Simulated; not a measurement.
# Sc3Ag3Sn3, r2SCAN with spin-orbit coupling: a self-consistent calculation at fixed positions

Program: an electronic-structure code (development build), plane waves with its own PAW datasets. The cell is strained, with displaced atoms. It was generated, and needn't be a real material.

## Input

Lengths are in Å, energies in eV and positions fractional. Keys for the starting density, mixing and convergence are left out.

```yaml
crystal:
  lattice:
    - [3.535383, 6.127922, 0.00124]
    - [-3.536904, 6.1288, -0.00142]
    - [0.00163, -6.4e-05, 4.331881]
  atoms:
    - { symbol: Sc, position: [0.547471, 0.439779, 0.514216] }
    - { symbol: Sc, position: [0.453918, 0.990297, 0.52163] }
    - { symbol: Sc, position: [0.980014, 0.573749, 0.524485] }
    - { symbol: Ag, position: [0.2421, 0.744847, 0.953116] }
    - { symbol: Ag, position: [0.769492, 0.00434, 0.012269] }
    - { symbol: Ag, position: [0.981642, 0.244158, 0.009428] }
    - { symbol: Sn, position: [0.682574, 0.648354, 0.019817] }
    - { symbol: Sn, position: [0.350696, 0.308998, 0.992208] }
    - { symbol: Sn, position: [0.015972, 0.010297, 0.474777] }
kpoints:
  mp_grid: { grid: [3, 3, 4], shift: [0.0, 0.0, 0.5] }
magnetization:
  noncollinear: true
  spin_orbit: true
scf:
  occupations: { method: cold, width: 0.0167 }
hamiltonian:
  pseudopotentials: { kind: paw_fr }
  xc: r2scan
basis:
  ecutwfc: 500
```

## Result

- Free energy: -47297.6013 eV per cell, -5255.2890 eV per atom (its zero depends on the PAW datasets)
- Energy extrapolated to zero smearing: -47297.6013 eV per cell
- Valence electrons: 132
- k-points at the start of the run: 18
- Spin: spinor wavefunctions, with every site's spin moment under 0.01 μB

Electrons near each atom are the smooth valence density's integral over a sphere (radii in Å: Sc 1.40, Ag 1.40, Sn 1.40). The spheres may overlap, only waves up to 11 Å⁻¹ are summed, and the values aren't ionic charges.

| Atom | Electrons |
|---|---|
| Sc 1 | 9.41 |
| Sc 2 | 9.42 |
| Sc 3 | 9.39 |
| Ag 4 | 18.21 |
| Ag 5 | 18.25 |
| Ag 6 | 18.33 |
| Sn 7 | 12.57 |
| Sn 8 | 12.53 |
| Sn 9 | 12.50 |

Long-wave Fourier components of the smooth valence density, as the integral over the cell of the density times exp(-iG·r), in electrons:

| h k l | d, Å | Re | Im |
|---|---|---|---|
| 1 1 0 | 6.128 | 13.4 | -0.30 |
| 0 1 0 | 6.126 | 9.91 | -1.51 |
| 1 0 0 | 6.125 | 11.2 | 3.16 |
| 0 0 1 | 4.332 | 32.2 | 3.02 |
| 0 1 -1 | 3.538 | 5.79 | 0.23 |
| 1 2 0 | 3.538 | 6.66 | 15.0 |
| 1 0 1 | 3.538 | 10.9 | 0.51 |
| 1 1 -1 | 3.537 | 7.02 | 0.57 |
| 1 1 1 | 3.537 | 3.37 | 3.25 |
| 2 1 0 | 3.537 | 11.5 | -20.3 |
| 1 -1 0 | 3.536 | 6.41 | 13.0 |
| 0 1 1 | 3.536 | -2.19 | -5.38 |
| 1 0 -1 | 3.536 | -2.09 | 5.47 |
| 2 2 0 | 3.064 | 4.17 | 0.05 |

This state isn't known to be the ground state.
